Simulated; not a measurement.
# IrTi, PBE +U with spin-orbit coupling: a self-consistent calculation at fixed positions

Program: an electronic-structure code (development build), plane waves with its own PAW datasets. The cell is a known structure type with other elements put in, at an estimated volume. It was generated, and needn't be a real material.

## Input

Lengths are in Å, energies in eV and positions fractional. Keys for the starting density, mixing and convergence are left out.

```yaml
crystal:
  lattice:
    - [3.105735, 0.0, 0.0]
    - [0.0, 3.105735, 0.0]
    - [0.0, 0.0, 3.105735]
  atoms:
    - { symbol: Ir, position: [0.0, 0.0, 0.0], spin: 1, spin_axis: [0.95993, -0.10638, 0.25926] }
    - { symbol: Ti, position: [0.5, 0.5, 0.5], spin: 1, spin_axis: [-0.86108, -0.44492, 0.24616] }
kpoints:
  mp_grid: { grid: [6, 6, 6], shift: [0.0, 0.0, 0.0] }
magnetization:
  noncollinear: true
  spin_orbit: true
scf:
  occupations: { method: fermi_dirac }
hamiltonian:
  pseudopotentials: { kind: paw_fr }
  xc: pbe
  hubbard:
    projectors: all-electron-ortho-atomic
    sites: [{ species: Ti, l: d, u_eff: 5.69 }]
basis:
  ecutwfc: 420
```

## Result

- Free energy: -14463.2656 eV per cell, -7231.6328 eV per atom (its zero depends on the PAW datasets)
- Energy extrapolated to zero smearing: -14463.2424 eV per cell
- Valence electrons: 29
- k-points at the start of the run: 112
- Spin: spinor wavefunctions
- Total spin moment of the cell: about (-0.7, -0.7, 0.7) μB

Electrons near each atom are the smooth valence density's integral over a sphere (radii in Å: Ir 1.40, Ti 1.40). The spheres may overlap, only waves up to 11 Å⁻¹ are summed, and the values aren't ionic charges. The spin moments are the program's own, under a smooth weight round each atom that overlaps its neighbours', so an atom can show some of a neighbour's spin and they needn't add up to the total.

| Atom | Electrons | Spin moment (x, y, z), μB |
|---|---|---|
| Ir 1 | 16.16 | 0.02, 0.02, -0.02 |
| Ti 2 | 11.17 | -0.57, -0.57, 0.57 |

Eigenvalues of the Hubbard occupation matrices (spin and orbital together):

- Ti 2 3d: 0.10 0.10 0.11 0.11 0.15 0.15 0.19 0.26 0.67 0.84

Long-wave Fourier components of the smooth valence density, as its integral over the cell times exp(-iG·r), in electrons:

| h k l | d, Å | Re | Im |
|---|---|---|---|
| 0 0 1 | 3.106 | 2.85 | 0.00 |
| 0 1 0 | 3.106 | 2.85 | 0.00 |
| 1 0 0 | 3.106 | 2.85 | 0.00 |
| 0 1 1 | 2.196 | 12.0 | 0.00 |
| 0 1 -1 | 2.196 | 12.0 | 0.00 |
| 1 0 1 | 2.196 | 12.0 | 0.00 |
| 1 0 -1 | 2.196 | 12.0 | 0.00 |
| 1 1 0 | 2.196 | 12.0 | 0.00 |
| 1 -1 0 | 2.196 | 12.0 | 0.00 |
| 1 1 1 | 1.793 | 0.32 | 0.00 |
| 1 1 -1 | 1.793 | 0.31 | 0.00 |
| 1 -1 1 | 1.793 | 0.32 | 0.00 |
| 1 -1 -1 | 1.793 | 0.32 | 0.00 |
| 0 0 2 | 1.553 | 6.30 | 0.00 |

This state isn't known to be the ground state.
